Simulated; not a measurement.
# GaB, HSE06 with spin-orbit coupling: a self-consistent calculation at fixed positions

Program: an electronic-structure code (development build), plane waves with its own PAW datasets. The cell is a known structure type with other elements put in, then strained and with its atoms displaced. It was generated, and needn't be a real material.

## Input

Lengths are in Å, energies in eV and positions fractional. Keys for the starting density, mixing and convergence are left out.

```yaml
crystal:
  lattice:
    - [-0.035171, 2.346947, 2.2726]
    - [2.189106, 0.016031, 2.221398]
    - [2.178672, 2.285311, 0.026464]
  atoms:
    - { symbol: Ga, position: [0.015522, 0.969642, 0.998023] }
    - { symbol: B, position: [0.520433, 0.463669, 0.546726] }
kpoints:
  mp_grid: { grid: [4, 4, 4], shift: [0, 0, 0] }
magnetization:
  noncollinear: true
  spin_orbit: true
scf:
  occupations: { method: fermi_dirac }
hamiltonian:
  pseudopotentials: { kind: paw_fr }
  xc: hse06
basis:
  ecutwfc: 420
```

## Result

The hybrid ran on the mesh above. Its free energy and density were then corrected to a 7×7×7 mesh, by adding the change that a PBE run showed between the two meshes.

- Free energy: -3936.8029 eV per cell, -1968.4014 eV per atom (its zero depends on the PAW datasets)
- Valence electrons: 16
- k-points at the start of the run: 36
- Spin: spinor wavefunctions, with every site's spin moment under 0.01 μB

Electrons near each atom are the smooth valence density's integral over a sphere (radii in Å: Ga 1.40, B 1.15). The spheres may overlap, only waves up to 11 Å⁻¹ are summed, and the values aren't ionic charges.

| Atom | Electrons |
|---|---|
| Ga 1 | 12.54 |
| B 2 | 2.78 |

Long-wave Fourier components of the smooth valence density, as its integral over the cell times exp(-iG·r), in electrons:

| h k l | d, Å | Re | Im |
|---|---|---|---|
| 1 0 0 | 2.650 | 7.35 | -0.68 |
| 1 1 1 | 2.595 | 7.28 | 1.11 |
| 0 1 0 | 2.572 | 7.15 | 1.34 |
| 0 0 1 | 2.557 | 7.31 | 0.43 |
| 1 0 1 | 2.307 | 8.35 | -0.96 |
| 1 1 0 | 2.233 | 8.15 | 0.77 |
| 0 1 1 | 2.201 | 7.90 | 1.45 |
| 2 1 1 | 1.632 | 5.94 | 0.01 |
| 1 -1 0 | 1.609 | 5.60 | -1.66 |
| 0 1 -1 | 1.578 | 5.67 | 1.06 |
| 1 1 2 | 1.577 | 5.70 | 0.61 |
| 1 0 -1 | 1.576 | 5.66 | -0.60 |
| 1 2 1 | 1.559 | 5.42 | 1.63 |
| 2 0 1 | 1.403 | 4.96 | -0.93 |

This state isn't known to be the ground state.
